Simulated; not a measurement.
# YbBi2Tb2, r2SCAN: a self-consistent calculation at fixed positions

Program: an electronic-structure code (development build), plane waves with its own PAW datasets. The cell is a known structure type with other elements put in, at an estimated volume. It was generated, and needn't be a real material.

## Input

Lengths are in Å, energies in eV and positions fractional. Keys for the starting density, mixing and convergence are left out.

```yaml
crystal:
  lattice:
    - [2.527155, 4.377158, 0.0]
    - [-2.527155, 4.377158, 0.0]
    - [0.0, 0.0, 8.176756]
  atoms:
    - { symbol: Yb, position: [0.0, 0.0, 0.0] }
    - { symbol: Bi, position: [0.6667, 0.6666, 0.24119] }
    - { symbol: Bi, position: [0.3333, 0.3334, 0.75881] }
    - { symbol: Tb, position: [0.6667, 0.6666, 0.6308] }
    - { symbol: Tb, position: [0.3333, 0.3334, 0.3692] }
kpoints:
  mp_grid: { grid: [4, 4, 3], shift: [0.0, 0.0, 0.0] }
magnetization:
  spin_polarized: false
scf:
  occupations: { method: cold, width: 0.0942 }
  lower_state_search: standard
hamiltonian:
  pseudopotentials: { kind: paw }
  xc: r2scan
basis:
  ecutwfc: 500
```

## Result

- Free energy: -58534.1543 eV per cell, -11706.8309 eV per atom (its zero depends on the PAW datasets)
- Energy extrapolated to zero smearing: -58534.1311 eV per cell
- Valence electrons: 92
- k-points at the start of the run: 17
- Spin: not polarised

Electrons near each atom are the smooth valence density's integral over a sphere (radii in Å: Yb 1.40, Bi 1.40, Tb 1.40). The spheres may overlap, only waves up to 11 Å⁻¹ are summed, and the values aren't ionic charges.

| Atom | Electrons |
|---|---|
| Yb 1 | 21.92 |
| Bi 2 | 13.09 |
| Bi 3 | 13.09 |
| Tb 4 | 16.81 |
| Tb 5 | 16.81 |

Long-wave Fourier components of the smooth valence density, as its integral over the cell times exp(-iG·r), in electrons:

| h k l | d, Å | Re | Im |
|---|---|---|---|
| 0 0 1 | 8.177 | 0.18 | 0.00 |
| 0 1 0 | 4.377 | -5.90 | 0.00 |
| 1 0 0 | 4.377 | -5.88 | 0.00 |
| 1 1 0 | 4.377 | -5.88 | 0.00 |
| 0 0 2 | 4.088 | -3.77 | 0.00 |
| 0 1 1 | 3.859 | 27.4 | 0.00 |
| 0 1 -1 | 3.859 | 27.1 | 0.00 |
| 1 0 1 | 3.859 | 27.4 | 0.00 |
| 1 0 -1 | 3.859 | 27.1 | 0.00 |
| 1 1 1 | 3.859 | 27.1 | 0.00 |
| 1 1 -1 | 3.859 | 27.4 | 0.00 |
| 0 1 2 | 2.988 | 46.7 | 0.00 |
| 0 1 -2 | 2.988 | 3.67 | 0.00 |
| 1 0 2 | 2.988 | 46.7 | 0.00 |

This state isn't known to be the ground state.
